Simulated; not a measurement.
# Ni2C2O6, r2SCAN: a self-consistent calculation at fixed positions

Program: an electronic-structure code (development build), plane waves with its own PAW datasets. The cell is a slab in vacuum. It was generated, and needn't be a real material.

## Input

Lengths are in Å, energies in eV and positions fractional. Keys for the starting density, mixing and convergence are left out.

```yaml
crystal:
  lattice:
    - [4.682486, 0.0, 0.0]
    - [2.26205, 4.898097, 0.0]
    - [0.0, 0.0, 19.94226989]
  atoms:
    - { symbol: Ni, position: [0.755625, 0.861497, 0.52029644] }
    - { symbol: Ni, position: [0.466296, 0.446721, 0.42785792] }
    - { symbol: C, position: [0.375997, 0.608183, 0.57376968] }
    - { symbol: C, position: [0.08973, 0.177174, 0.4749819] }
    - { symbol: O, position: [0.660931, 0.730515, 0.43575516] }
    - { symbol: O, position: [0.622451, 0.612078, 0.56700755] }
    - { symbol: O, position: [0.20253, 0.636629, 0.51824561] }
    - { symbol: O, position: [0.184706, 0.23734, 0.42623032] }
    - { symbol: O, position: [0.800919, 0.194072, 0.47727996] }
    - { symbol: O, position: [0.246259, 0.119321, 0.53160227] }
kpoints:
  mp_grid: { grid: [4, 4, 1], shift: [0.0, 0.0, 0.0] }
magnetization:
  spin_polarized: false
scf:
  occupations: { method: cold, width: 0.0112 }
  lower_state_search: "off"
hamiltonian:
  pseudopotentials: { kind: paw }
  xc: r2scan
efield:
  axis: 3
  dipole_correction: true
basis:
  ecutwfc: 500
```

## Result

- Free energy: -15593.6970 eV per cell, -1559.3697 eV per atom (its zero depends on the PAW datasets)
- Energy extrapolated to zero smearing: -15593.6970 eV per cell
- Valence electrons: 80
- k-points at the start of the run: 10
- Spin: not polarised

Electrons near each atom are the smooth valence density's integral over a sphere (radii in Å: Ni 1.38, C 1.06, O 0.95). The spheres may overlap, only waves up to 11 Å⁻¹ are summed, and the values aren't ionic charges.

| Atom | Electrons |
|---|---|
| Ni 1 | 17.67 |
| Ni 2 | 17.39 |
| C 3 | 5.28 |
| C 4 | 6.27 |
| O 5 | 5.44 |
| O 6 | 6.06 |
| O 7 | 5.85 |
| O 8 | 6.13 |
| O 9 | 5.95 |
| O 10 | 5.88 |

Long-wave Fourier components of the smooth valence density, as the integral over the cell of the density times exp(-iG·r), in electrons:

| h k l | d, Å | Re | Im |
|---|---|---|---|
| 0 0 1 | 19.942 | -75.0 | -5.96 |
| 0 0 2 | 9.971 | 61.5 | 10.1 |
| 0 0 3 | 6.647 | -42.5 | -11.1 |
| 0 0 4 | 4.986 | 22.4 | 8.57 |
| 0 1 0 | 4.898 | -7.81 | 4.84 |
| 0 1 1 | 4.757 | -1.33 | -0.07 |
| 0 1 -1 | 4.757 | 13.0 | -9.94 |
| 0 1 2 | 4.396 | 12.5 | -3.55 |
| 0 1 -2 | 4.396 | -13.4 | 14.5 |
| 1 0 0 | 4.251 | -15.1 | 6.57 |
| 1 1 0 | 4.198 | 0.31 | 5.32 |
| 1 0 1 | 4.158 | 11.0 | -2.97 |
| 1 0 -1 | 4.158 | 15.2 | -10.8 |
| 1 1 1 | 4.108 | 1.97 | -8.49 |

This state isn't known to be the ground state. Spin polarisation was switched off, and a magnetic state may lie much lower.
